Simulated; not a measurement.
# N6Th3Li6, r2SCAN: a self-consistent calculation at fixed positions

Program: an electronic-structure code (development build), plane waves with its own PAW datasets. The cell is strained, with displaced atoms. It was generated, and needn't be a real material.

## Input

Lengths are in Å, energies in eV and positions fractional. Keys for the starting density, mixing and convergence are left out.

```yaml
crystal:
  lattice:
    - [3.202417, 5.55901, 0.041196]
    - [-3.283995, 5.606109, 0.031455]
    - [0.008445, 0.036366, 5.587087]
  atoms:
    - { symbol: "N", position: [0.359629, 0.703949, 0.23078] }
    - { symbol: "N", position: [0.009463, 0.353696, 0.22962] }
    - { symbol: "N", position: [0.720628, 0.992518, 0.25645] }
    - { symbol: "N", position: [0.629369, 0.327652, 0.710896] }
    - { symbol: "N", position: [0.995253, 0.681413, 0.715132] }
    - { symbol: "N", position: [0.350726, 0.998016, 0.711029] }
    - { symbol: Th, position: [0.972836, 0.054425, 0.035876] }
    - { symbol: Th, position: [0.321604, 0.353745, 0.009108] }
    - { symbol: Th, position: [0.70204, 0.652254, 0.999628] }
    - { symbol: Li, position: [0.354791, 0.657267, 0.603381] }
    - { symbol: Li, position: [0.945003, 0.347423, 0.635464] }
    - { symbol: Li, position: [0.698747, 0.989298, 0.640182] }
    - { symbol: Li, position: [0.587936, 0.35279, 0.36478] }
    - { symbol: Li, position: [0.997648, 0.664552, 0.366338] }
    - { symbol: Li, position: [0.337283, 0.027265, 0.360531] }
kpoints:
  mp_grid: { grid: [3, 3, 3], shift: [0.5, 0.5, 0.5] }
magnetization:
  spin_polarized: false
scf:
  occupations: { method: cold, width: 0.0333 }
  lower_state_search: "off"
hamiltonian:
  pseudopotentials: { kind: paw }
  xc: r2scan
basis:
  ecutwfc: 500
```

## Result

- Free energy: -43285.6571 eV per cell, -2885.7105 eV per atom (its zero depends on the PAW datasets)
- Energy extrapolated to zero smearing: -43285.6571 eV per cell
- Valence electrons: 84
- k-points at the start of the run: 14
- Spin: not polarised

Electrons near each atom are the smooth valence density's integral over a sphere (radii in Å: N 1.02, Th 1.40, Li 1.40). The spheres may overlap, only waves up to 11 Å⁻¹ are summed, and the values aren't ionic charges.

| Atom | Electrons |
|---|---|
| N 1 | 4.78 |
| N 2 | 4.98 |
| N 3 | 4.87 |
| N 4 | 4.79 |
| N 5 | 4.74 |
| N 6 | 4.64 |
| Th 7 | 8.70 |
| Th 8 | 8.60 |
| Th 9 | 8.65 |
| Li 10 | 3.19 |
| Li 11 | 3.01 |
| Li 12 | 3.46 |
| Li 13 | 3.46 |
| Li 14 | 3.45 |
| Li 15 | 3.29 |

Long-wave Fourier components of the smooth valence density, as its integral over the cell times exp(-iG·r), in electrons:

| h k l | d, Å | Re | Im |
|---|---|---|---|
| 0 1 0 | 5.644 | -1.50 | -1.40 |
| 0 0 1 | 5.587 | 12.2 | -2.72 |
| 1 1 0 | 5.582 | -0.47 | 1.12 |
| 1 0 0 | 5.573 | 0.67 | 2.77 |
| 0 1 1 | 3.978 | -1.84 | -2.89 |
| 1 1 1 | 3.975 | -2.18 | -2.98 |
| 1 0 1 | 3.964 | 1.89 | -1.45 |
| 0 1 -1 | 3.963 | -1.76 | -1.05 |
| 1 0 -1 | 3.927 | 3.50 | 3.00 |
| 1 1 -1 | 3.923 | 0.35 | -0.98 |
| 1 2 0 | 3.248 | -0.06 | -1.67 |
| 1 -1 0 | 3.243 | -1.51 | 1.12 |
| 2 1 0 | 3.208 | -9.01 | 0.65 |
| 0 2 0 | 2.822 | 0.36 | -0.27 |

This state isn't known to be the ground state.
